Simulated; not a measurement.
# Cl6Y2, r2SCAN: a self-consistent calculation at fixed positions

Program: an electronic-structure code (development build), plane waves with its own PAW datasets. The cell is strained, with displaced atoms. It was generated, and needn't be a real material.

## Input

Lengths are in Å, energies in eV and positions fractional. Keys for the starting density, mixing and convergence are left out.

```yaml
crystal:
  lattice:
    - [3.484399, 5.604513, 0.042838]
    - [3.565124, -5.651298, -0.025597]
    - [2.336108, -0.050063, -6.035593]
  atoms:
    - { symbol: Cl, position: [0.215371, 0.214431, 0.745] }
    - { symbol: Cl, position: [0.780363, 0.784935, 0.253125] }
    - { symbol: "Y", position: [0.169296, 0.838448, 0.993979] }
    - { symbol: "Y", position: [0.830163, 0.164306, 0.011127] }
    - { symbol: Cl, position: [0.41548, 0.055541, 0.239948] }
    - { symbol: Cl, position: [0.964325, 0.594546, 0.763342] }
    - { symbol: Cl, position: [0.590057, 0.949548, 0.765469] }
    - { symbol: Cl, position: [0.055353, 0.413169, 0.242171] }
kpoints:
  mp_grid: { grid: [3, 3, 3], shift: [0.0, 0.0, 0.5] }
magnetization:
  spin_polarized: false
scf:
  occupations: { method: fermi_dirac }
  lower_state_search: "off"
hamiltonian:
  pseudopotentials: { kind: paw }
  xc: r2scan
basis:
  ecutwfc: 500
```

## Result

- Free energy: -14241.3917 eV per cell, -1780.1740 eV per atom (its zero depends on the PAW datasets)
- Energy extrapolated to zero smearing: -14241.3917 eV per cell
- Valence electrons: 64
- k-points at the start of the run: 14
- Spin: not polarised

Electrons near each atom are the smooth valence density's integral over a sphere (radii in Å: Cl 1.28, Y 1.40). The spheres may overlap, only waves up to 11 Å⁻¹ are summed, and the values aren't ionic charges.

| Atom | Electrons |
|---|---|
| Cl 1 | 6.28 |
| Cl 2 | 6.29 |
| Y 3 | 8.85 |
| Y 4 | 8.84 |
| Cl 5 | 6.29 |
| Cl 6 | 6.29 |
| Cl 7 | 6.28 |
| Cl 8 | 6.28 |

Long-wave Fourier components of the smooth valence density, as its integral over the cell times exp(-iG·r), in electrons:

| h k l | d, Å | Re | Im |
|---|---|---|---|
| 0 0 1 | 6.041 | 18.6 | -0.30 |
| 0 1 0 | 5.702 | 12.4 | -0.01 |
| 1 0 0 | 5.659 | 11.6 | -0.48 |
| 1 -1 0 | 5.627 | -11.6 | 0.36 |
| 0 1 1 | 5.014 | 8.75 | 0.28 |
| 1 0 1 | 4.943 | 10.1 | 0.49 |
| 1 -1 -1 | 4.142 | -8.72 | 0.06 |
| 1 -1 1 | 4.093 | -7.29 | -0.18 |
| 1 0 -1 | 3.620 | 3.78 | -0.12 |
| 0 1 -1 | 3.614 | 6.24 | 0.06 |
| 1 1 1 | 3.457 | 10.2 | 0.25 |
| 1 1 0 | 3.290 | -11.2 | 0.74 |
| 1 -2 0 | 3.271 | -11.0 | -0.26 |
| 2 -1 0 | 3.247 | -11.9 | 0.20 |

This state isn't known to be the ground state.
